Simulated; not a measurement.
# P4Nb4Zr4, PBE: a self-consistent calculation at fixed positions

Program: an electronic-structure code (development build), plane waves with its own PAW datasets. The cell is a slab in vacuum. It was generated, and needn't be a real material.

## Input

Lengths are in Å, energies in eV and positions fractional. Keys for the starting density, mixing and convergence are left out.

```yaml
crystal:
  lattice:
    - [10.857233, 0.0, 0.0]
    - [-0.073096, -3.608036, 0.0]
    - [0.0, 0.0, 17.19102]
  atoms:
    - { symbol: P, position: [0.264341, 0.25291, 0.276929] }
    - { symbol: P, position: [0.984003, 0.759373, 0.112369] }
    - { symbol: P, position: [0.599038, 0.255113, 0.188077] }
    - { symbol: P, position: [0.319193, 0.764906, 0.02879] }
    - { symbol: Nb, position: [0.898339, 0.232222, 0.02705] }
    - { symbol: Nb, position: [0.100798, 0.780665, 0.245174] }
    - { symbol: Nb, position: [0.478272, 0.245877, 0.063945] }
    - { symbol: Nb, position: [0.664591, 0.768852, 0.282067] }
    - { symbol: Zr, position: [0.182287, 0.240191, 0.111246] }
    - { symbol: Zr, position: [0.710104, 0.754701, 0.091182] }
    - { symbol: Zr, position: [0.87221, 0.261817, 0.213597] }
    - { symbol: Zr, position: [0.403967, 0.757945, 0.194058] }
kpoints:
  mp_grid: { grid: [2, 5, 1], shift: [0.5, 0.0, 0.0] }
magnetization:
  spin_polarized: false
scf:
  occupations: { method: methfessel_paxton, width: 0.1565 }
  lower_state_search: "off"
hamiltonian:
  pseudopotentials: { kind: paw }
  xc: pbe
basis:
  ecutwfc: 420
```

## Result

- Free energy: -37967.8407 eV per cell, -3163.9867 eV per atom (its zero depends on the PAW datasets)
- Energy extrapolated to zero smearing: -37967.8404 eV per cell
- Valence electrons: 120
- k-points at the start of the run: 5
- Spin: not polarised

Electrons near each atom are the smooth valence density's integral over a sphere (radii in Å: P 1.39, Nb 1.40, Zr 1.40). The spheres may overlap, only waves up to 11 Å⁻¹ are summed, and the values aren't ionic charges.

| Atom | Electrons |
|---|---|
| P 1 | 4.53 |
| P 2 | 4.88 |
| P 3 | 4.94 |
| P 4 | 4.56 |
| Nb 5 | 11.31 |
| Nb 6 | 11.26 |
| Nb 7 | 11.34 |
| Nb 8 | 11.23 |
| Zr 9 | 9.99 |
| Zr 10 | 10.04 |
| Zr 11 | 9.96 |
| Zr 12 | 10.02 |

Long-wave Fourier components of the smooth valence density, as the integral over the cell of the density times exp(-iG·r), in electrons:

| h k l | d, Å | Re | Im |
|---|---|---|---|
| 0 0 1 | 17.191 | 57.0 | -81.8 |
| 1 0 0 | 10.855 | 0.16 | 5.55 |
| 1 0 1 | 9.178 | 2.29 | 2.44 |
| 1 0 -1 | 9.178 | -2.36 | 2.22 |
| 0 0 2 | 8.595 | -17.6 | -48.7 |
| 1 0 2 | 6.739 | -2.92 | 3.45 |
| 1 0 -2 | 6.739 | -0.12 | 0.57 |
| 0 0 3 | 5.730 | -3.19 | -1.90 |
| 2 0 0 | 5.428 | -1.64 | 1.15 |
| 2 0 1 | 5.176 | -3.03 | 14.8 |
| 2 0 -1 | 5.176 | 10.9 | 7.93 |
| 1 0 3 | 5.068 | 0.63 | 12.5 |
| 1 0 -3 | 5.068 | -0.20 | 1.28 |
| 2 0 2 | 4.589 | 10.7 | 11.6 |

This state isn't known to be the ground state.
